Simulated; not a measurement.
# SeCs2Hg6, PBE: a self-consistent calculation at fixed positions

Program: an electronic-structure code (development build), plane waves with its own PAW datasets. The cell is a known structure type with other elements put in, at an estimated volume. It was generated, and needn't be a real material.

## Input

Lengths are in Å, energies in eV and positions fractional. Keys for the starting density, mixing and convergence are left out.

```yaml
crystal:
  lattice:
    - [0.0, 5.124639, 5.124639]
    - [5.124639, 0.0, 5.124639]
    - [5.124639, 5.124639, 0.0]
  atoms:
    - { symbol: Se, position: [0.0, 0.0, 0.0] }
    - { symbol: Cs, position: [0.25, 0.25, 0.25] }
    - { symbol: Cs, position: [0.75, 0.75, 0.75] }
    - { symbol: Hg, position: [0.765, 0.235, 0.235] }
    - { symbol: Hg, position: [0.235, 0.765, 0.235] }
    - { symbol: Hg, position: [0.235, 0.765, 0.765] }
    - { symbol: Hg, position: [0.765, 0.235, 0.765] }
    - { symbol: Hg, position: [0.235, 0.235, 0.765] }
    - { symbol: Hg, position: [0.765, 0.765, 0.235] }
kpoints:
  mp_grid: { grid: [3, 3, 3], shift: [0.0, 0.0, 0.0] }
magnetization:
  spin_polarized: false
scf:
  occupations: { method: fermi_dirac }
  lower_state_search: "off"
hamiltonian:
  pseudopotentials: { kind: paw }
  xc: pbe
basis:
  ecutwfc: 420
```

## Result

- Free energy: -99686.9806 eV per cell, -11076.3312 eV per atom (its zero depends on the PAW datasets)
- Energy extrapolated to zero smearing: -99686.8782 eV per cell
- Valence electrons: 154
- k-points at the start of the run: 4
- Spin: not polarised

Electrons near each atom are the smooth valence density's integral over a sphere (radii in Å: Se 1.40, Cs 1.40, Hg 1.40). The spheres may overlap, only waves up to 11 Å⁻¹ are summed, and the values aren't ionic charges.

| Atom | Electrons |
|---|---|
| Se 1 | 15.89 |
| Cs 2 | 6.72 |
| Cs 3 | 6.72 |
| Hg 4 | 18.67 |
| Hg 5 | 18.67 |
| Hg 6 | 18.67 |
| Hg 7 | 18.67 |
| Hg 8 | 18.67 |
| Hg 9 | 18.67 |

Long-wave Fourier components of the smooth valence density, as its integral over the cell times exp(-iG·r), in electrons:

| h k l | d, Å | Re | Im |
|---|---|---|---|
| 0 1 0 | 5.917 | 23.9 | 0.00 |
| 1 0 0 | 5.917 | 23.9 | 0.00 |
| 1 1 1 | 5.917 | 23.9 | 0.00 |
| 0 0 1 | 5.917 | 23.9 | 0.00 |
| 0 1 1 | 5.125 | 36.3 | 0.00 |
| 1 0 1 | 5.125 | 36.3 | 0.00 |
| 1 1 0 | 5.125 | 36.3 | 0.00 |
| 1 -1 0 | 3.624 | -7.29 | 0.00 |
| 0 1 -1 | 3.624 | -7.29 | 0.00 |
| 1 0 -1 | 3.624 | -7.29 | 0.00 |
| 1 2 1 | 3.624 | -7.29 | 0.00 |
| 2 1 1 | 3.624 | -7.29 | 0.00 |
| 1 1 2 | 3.624 | -7.29 | 0.00 |
| 0 2 1 | 3.090 | 8.76 | 0.00 |

This state isn't known to be the ground state.
